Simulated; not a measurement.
# Ti2Sb2, PBE: a self-consistent calculation at fixed positions

Program: an electronic-structure code (development build), plane waves with its own PAW datasets. The cell is a known structure type with other elements put in, at an estimated volume. It was generated, and needn't be a real material.

## Input

Lengths are in Å, energies in eV and positions fractional. Keys for the starting density, mixing and convergence are left out.

```yaml
crystal:
  lattice:
    - [2.77826637, 2.77826637, 0.0]
    - [-2.77826637, 2.77826637, 0.0]
    - [0.0, 0.0, 5.55653275]
  atoms:
    - { symbol: Ti, position: [0.0, 0.0, 0.0], spin: 1.0 }
    - { symbol: Ti, position: [0.5, 0.5, 0.5], spin: -1.0 }
    - { symbol: Sb, position: [0.0, 0.0, 0.5] }
    - { symbol: Sb, position: [0.5, 0.5, 0.0] }
kpoints:
  mp_grid: { grid: [5, 5, 3], shift: [0.0, 0.0, 0.5] }
magnetization:
  spin_polarized: true
scf:
  occupations: { method: fermi_dirac }
hamiltonian:
  pseudopotentials: { kind: paw }
  xc: pbe
basis:
  ecutwfc: 420
```

## Result

- Free energy: -17969.6229 eV per cell, -4492.4057 eV per atom (its zero depends on the PAW datasets)
- Energy extrapolated to zero smearing: -17969.5702 eV per cell
- Valence electrons: 54
- k-points at the start of the run: 12
- Spin: collinear, with every site's spin moment under 0.01 μB

Electrons near each atom are the smooth valence density's integral over a sphere (radii in Å: Ti 1.40, Sb 1.40). The spheres may overlap, only waves up to 11 Å⁻¹ are summed, and the values aren't ionic charges.

| Atom | Electrons |
|---|---|
| Ti 1 | 10.84 |
| Ti 2 | 10.84 |
| Sb 3 | 13.37 |
| Sb 4 | 13.37 |

Long-wave Fourier components of the smooth valence density, as the integral over the cell of the density times exp(-iG·r), in electrons:

| h k l | d, Å | Re | Im |
|---|---|---|---|
| 0 1 1 | 3.208 | -3.51 | 0.00 |
| 0 1 -1 | 3.208 | -3.51 | 0.00 |
| 1 0 1 | 3.208 | -3.51 | 0.00 |
| 1 0 -1 | 3.208 | -3.51 | 0.00 |
| 0 0 2 | 2.778 | 30.2 | 0.00 |
| 1 1 0 | 2.778 | 30.2 | 0.00 |
| 1 -1 0 | 2.778 | 30.2 | 0.00 |
| 1 1 2 | 1.964 | 20.9 | 0.00 |
| 1 1 -2 | 1.964 | 20.9 | 0.00 |
| 1 -1 2 | 1.964 | 20.9 | 0.00 |
| 1 -1 -2 | 1.964 | 20.9 | 0.00 |
| 0 2 0 | 1.964 | 20.9 | 0.00 |
| 2 0 0 | 1.964 | 20.9 | 0.00 |
| 0 1 3 | 1.675 | -1.69 | 0.00 |

This state isn't known to be the ground state.
